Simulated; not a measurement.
# SeY, a composed functional: a self-consistent calculation at fixed positions

Program: an electronic-structure code (development build), plane waves with its own PAW datasets. The cell matches entry 1527462 of the Crystallography Open Database, at 0.977 times its volume per atom.

## Input

Lengths are in Å, energies in eV and positions fractional. Keys for the starting density, mixing and convergence are left out.

```yaml
crystal:
  lattice:
    - [0.0, 2.852495, 2.852495]
    - [2.852495, 0.0, 2.852495]
    - [2.852495, 2.852495, 0.0]
  atoms:
    - { symbol: Se, position: [0.5, 0.5, 0.5] }
    - { symbol: "Y", position: [0.0, 0.0, 0.0] }
kpoints:
  mp_grid: { grid: [3, 3, 3], shift: [0, 0, 0] }
magnetization:
  spin_polarized: false
scf:
  occupations: { method: fermi_dirac }
hamiltonian:
  pseudopotentials: { kind: paw }
  xc: { exchange: pbesol, correlation: pbesol, exx: { coeff: 0.173 } }
basis:
  ecutwfc: 420
```

## Result

The hybrid ran on the mesh above. Its free energy and density were then corrected to a 6×6×6 mesh, by adding the change that a PBEsol run showed between the two meshes.

- Free energy: -9245.0135 eV per cell, -4622.5067 eV per atom (its zero depends on the PAW datasets)
- Valence electrons: 27
- k-points at the start of the run: 4
- Spin: not polarised

Electrons near each atom are the smooth valence density's integral over a sphere (radii in Å: Se 1.40, Y 1.40). The spheres may overlap, only waves up to 11 Å⁻¹ are summed, and the values aren't ionic charges.

| Atom | Electrons |
|---|---|
| Se 1 | 15.25 |
| Y 2 | 8.85 |

Long-wave Fourier components of the smooth valence density, as its integral over the cell times exp(-iG·r), in electrons:

| h k l | d, Å | Re | Im |
|---|---|---|---|
| 0 0 1 | 3.294 | -5.78 | 0.00 |
| 0 1 0 | 3.294 | -5.78 | 0.00 |
| 1 0 0 | 3.294 | -5.78 | 0.00 |
| 1 1 1 | 3.294 | -5.78 | 0.00 |
| 0 1 1 | 2.853 | 15.4 | 0.00 |
| 1 0 1 | 2.853 | 15.4 | 0.00 |
| 1 1 0 | 2.853 | 15.4 | 0.00 |
| 1 2 1 | 2.017 | 10.7 | 0.00 |
| 2 1 1 | 2.017 | 10.7 | 0.00 |
| 0 1 -1 | 2.017 | 10.7 | 0.00 |
| 1 0 -1 | 2.017 | 10.7 | 0.00 |
| 1 1 2 | 2.017 | 10.7 | 0.00 |
| 1 -1 0 | 2.017 | 10.7 | 0.00 |
| 0 1 2 | 1.720 | -4.58 | 0.00 |

This state isn't known to be the ground state.
